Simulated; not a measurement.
# O6V2B2, r2SCAN: a self-consistent calculation at fixed positions

Program: an electronic-structure code (development build), plane waves with its own PAW datasets. The cell is strained, with displaced atoms. It was generated, and needn't be a real material.

## Input

Lengths are in Å, energies in eV and positions fractional. Keys for the starting density, mixing and convergence are left out.

```yaml
crystal:
  lattice:
    - [2.286498, 3.976732, 0.027892]
    - [-2.388642, 4.035705, 0.082553]
    - [-2.411809, 1.431635, 4.864808]
  atoms:
    - { symbol: O, position: [0.937968, 0.542881, 0.735862] }
    - { symbol: O, position: [0.525071, 0.196765, 0.745288] }
    - { symbol: O, position: [0.233891, 0.815224, 0.753953] }
    - { symbol: O, position: [0.078554, 0.486646, 0.268338] }
    - { symbol: O, position: [0.489296, 0.794683, 0.257703] }
    - { symbol: O, position: [0.743814, 0.220976, 0.238999] }
    - { symbol: V, position: [0.984229, 0.002229, 0.989429] }
    - { symbol: V, position: [0.506839, 0.982658, 0.514309] }
    - { symbol: B, position: [0.241009, 0.547781, 0.725282] }
    - { symbol: B, position: [0.75728, 0.496197, 0.254962] }
kpoints:
  mp_grid: { grid: [5, 5, 4], shift: [0.5, 0.0, 0.0] }
magnetization:
  spin_polarized: false
scf:
  occupations: { method: fermi_dirac }
  lower_state_search: "off"
hamiltonian:
  pseudopotentials: { kind: paw }
  xc: r2scan
basis:
  ecutwfc: 500
```

## Result

- Free energy: -9565.8740 eV per cell, -956.5874 eV per atom (its zero depends on the PAW datasets)
- Energy extrapolated to zero smearing: -9565.6765 eV per cell
- Valence electrons: 68
- k-points at the start of the run: 51
- Spin: not polarised

Electrons near each atom are the smooth valence density's integral over a sphere (radii in Å: O 0.95, V 1.40, B 1.15). The spheres may overlap, only waves up to 11 Å⁻¹ are summed, and the values aren't ionic charges.

| Atom | Electrons |
|---|---|
| O 1 | 5.95 |
| O 2 | 5.87 |
| O 3 | 6.02 |
| O 4 | 5.89 |
| O 5 | 5.94 |
| O 6 | 5.93 |
| V 7 | 12.36 |
| V 8 | 12.96 |
| B 9 | 5.11 |
| B 10 | 5.23 |

Long-wave Fourier components of the smooth valence density, as the integral over the cell of the density times exp(-iG·r), in electrons:

| h k l | d, Å | Re | Im |
|---|---|---|---|
| 0 0 1 | 4.817 | -1.35 | 1.56 |
| 0 1 1 | 3.962 | -0.94 | 1.49 |
| 1 0 0 | 3.843 | -0.49 | 1.38 |
| 1 1 0 | 3.832 | -1.54 | 1.16 |
| 1 1 1 | 3.543 | 12.2 | 1.00 |
| 1 0 -1 | 3.504 | 10.3 | 0.19 |
| 0 1 0 | 3.502 | 11.5 | 1.88 |
| 0 1 2 | 2.752 | 19.4 | -0.51 |
| 1 0 1 | 2.671 | 20.2 | 1.45 |
| 1 1 -1 | 2.647 | 21.8 | 1.21 |
| 0 0 2 | 2.408 | -10.4 | -0.52 |
| 1 1 2 | 2.374 | 1.57 | 1.11 |
| 1 0 -2 | 2.348 | -0.59 | -1.20 |
| 1 2 1 | 2.343 | 3.44 | 2.41 |

This state isn't known to be the ground state.
